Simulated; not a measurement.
# Pd10Zn2Se2, PBE: a self-consistent calculation at fixed positions

Program: an electronic-structure code (development build), plane waves with its own PAW datasets. The cell is strained, with displaced atoms. It was generated, and needn't be a real material.

## Input

Lengths are in Å, energies in eV and positions fractional. Keys for the starting density, mixing and convergence are left out.

```yaml
crystal:
  lattice:
    - [8.097177, -0.13679, -0.071084]
    - [-0.068395, 3.915936, 0.077221]
    - [-0.062424, 0.135628, 7.002146]
  atoms:
    - { symbol: Pd, position: [0.263527, 0.03386, 0.743795] }
    - { symbol: Pd, position: [0.764383, 0.995927, 0.730221] }
    - { symbol: Pd, position: [0.017292, 0.519859, 0.742052] }
    - { symbol: Pd, position: [0.505118, 0.497798, 0.740309] }
    - { symbol: Pd, position: [0.259703, 0.958666, 0.27281] }
    - { symbol: Pd, position: [0.74955, 0.97592, 0.250455] }
    - { symbol: Pd, position: [0.987852, 0.466166, 0.301126] }
    - { symbol: Pd, position: [0.514595, 0.509653, 0.270345] }
    - { symbol: Pd, position: [0.945807, 0.996393, 0.035752] }
    - { symbol: Pd, position: [0.489824, 0.031865, 0.011556] }
    - { symbol: Zn, position: [0.253686, 0.463917, 0.99363] }
    - { symbol: Zn, position: [0.741001, 0.474435, 0.96147] }
    - { symbol: Se, position: [0.993787, 0.991691, 0.480015] }
    - { symbol: Se, position: [0.491973, 0.0184, 0.530397] }
kpoints:
  mp_grid: { grid: [3, 5, 3], shift: [0.5, 0.5, 0.5] }
magnetization:
  spin_polarized: false
scf:
  occupations: { method: fermi_dirac }
  lower_state_search: "off"
hamiltonian:
  pseudopotentials: { kind: paw }
  xc: pbe
basis:
  ecutwfc: 420
```

## Result

- Free energy: -87305.9062 eV per cell, -6236.1362 eV per atom (its zero depends on the PAW datasets)
- Energy extrapolated to zero smearing: -87305.8105 eV per cell
- Valence electrons: 236
- k-points at the start of the run: 23
- Spin: not polarised

Electrons near each atom are the smooth valence density's integral over a sphere (radii in Å: Pd 1.40, Zn 1.40, Se 1.40). The spheres may overlap, only waves up to 11 Å⁻¹ are summed, and the values aren't ionic charges.

| Atom | Electrons |
|---|---|
| Pd 1 | 17.43 |
| Pd 2 | 17.43 |
| Pd 3 | 17.31 |
| Pd 4 | 17.56 |
| Pd 5 | 17.28 |
| Pd 6 | 17.66 |
| Pd 7 | 17.59 |
| Pd 8 | 17.32 |
| Pd 9 | 17.63 |
| Pd 10 | 17.49 |
| Zn 11 | 11.36 |
| Zn 12 | 11.57 |
| Se 13 | 15.48 |
| Se 14 | 15.33 |

Long-wave Fourier components of the smooth valence density, as its integral over the cell times exp(-iG·r), in electrons:

| h k l | d, Å | Re | Im |
|---|---|---|---|
| 1 0 0 | 8.093 | -2.89 | 5.93 |
| 0 0 1 | 6.997 | 11.2 | 0.14 |
| 1 0 -1 | 5.337 | -8.08 | 9.24 |
| 1 0 1 | 5.250 | -1.69 | -0.71 |
| 2 0 0 | 4.046 | 30.3 | 14.4 |
| 0 1 0 | 3.912 | 32.7 | -4.42 |
| 1 -1 0 | 3.570 | 2.36 | -0.60 |
| 2 0 -1 | 3.529 | -23.8 | 10.2 |
| 0 0 2 | 3.499 | -35.5 | 3.75 |
| 2 0 1 | 3.478 | -19.3 | 2.31 |
| 1 1 0 | 3.476 | -2.30 | 5.95 |
| 0 1 1 | 3.472 | -7.22 | -10.9 |
| 0 1 -1 | 3.360 | -17.0 | 1.41 |
| 1 -1 -1 | 3.236 | -2.34 | 3.76 |

This state isn't known to be the ground state.
